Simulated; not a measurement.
# FeCl2, a composed functional: a self-consistent calculation at fixed positions

Program: an electronic-structure code (development build), plane waves with its own PAW datasets. The cell is a known structure type with other elements put in, then strained and with its atoms displaced. It was generated, and needn't be a real material.

## Input

Lengths are in Å, energies in eV and positions fractional. Keys for the starting density, mixing and convergence are left out.

```yaml
crystal:
  lattice:
    - [3.476093, 0.018088, 0.080576]
    - [-1.722382, 3.233755, 0.006763]
    - [0.116855, -2.07603, 5.851773]
  atoms:
    - { symbol: Fe, position: [0.970661, 0.043657, 0.995697] }
    - { symbol: Cl, position: [0.241818, 0.517523, 0.76087] }
    - { symbol: Cl, position: [0.699636, 0.507547, 0.265932] }
kpoints:
  mp_grid: { grid: [6, 6, 3], shift: [0.0, 0.0, 0.5] }
magnetization:
  spin_polarized: false
scf:
  occupations: { method: fermi_dirac }
  lower_state_search: "off"
hamiltonian:
  pseudopotentials: { kind: paw }
  xc: { exchange: { rpw86: 0.83, b88: 0.17 }, correlation: pbesol }
basis:
  ecutwfc: 420
```

## Result

- Free energy: -6699.9142 eV per cell, -2233.3047 eV per atom (its zero depends on the PAW datasets)
- Energy extrapolated to zero smearing: -6699.8722 eV per cell
- Valence electrons: 30
- k-points at the start of the run: 56
- Spin: not polarised

Electrons near each atom are the smooth valence density's integral over a sphere (radii in Å: Fe 1.40, Cl 1.28). The spheres may overlap, only waves up to 11 Å⁻¹ are summed, and the values aren't ionic charges.

| Atom | Electrons |
|---|---|
| Fe 1 | 15.13 |
| Cl 2 | 6.16 |
| Cl 3 | 6.13 |

Long-wave Fourier components of the smooth valence density, as the integral over the cell of the density times exp(-iG·r), in electrons:

| h k l | d, Å | Re | Im |
|---|---|---|---|
| 0 0 1 | 5.877 | 14.2 | 0.37 |
| 0 1 -1 | 3.172 | 11.5 | -3.49 |
| 0 1 0 | 3.071 | 3.93 | -2.59 |
| 1 0 0 | 3.055 | 10.4 | 1.94 |
| 1 -1 0 | 2.993 | 10.8 | 5.20 |
| 0 0 2 | 2.938 | 4.61 | 1.77 |
| 1 -1 1 | 2.906 | 3.36 | 4.08 |
| 1 0 -1 | 2.855 | 4.77 | 0.02 |
| 1 0 1 | 2.586 | 15.5 | 2.73 |
| 0 1 -2 | 2.576 | 15.1 | -2.90 |
| 1 -1 -1 | 2.479 | 13.8 | 5.90 |
| 0 1 1 | 2.421 | 9.49 | -2.42 |
| 1 -1 2 | 2.337 | 8.05 | 4.75 |
| 1 0 -2 | 2.258 | 9.90 | 1.41 |

This state isn't known to be the ground state. Spin polarisation was switched off, and a magnetic state may lie much lower.
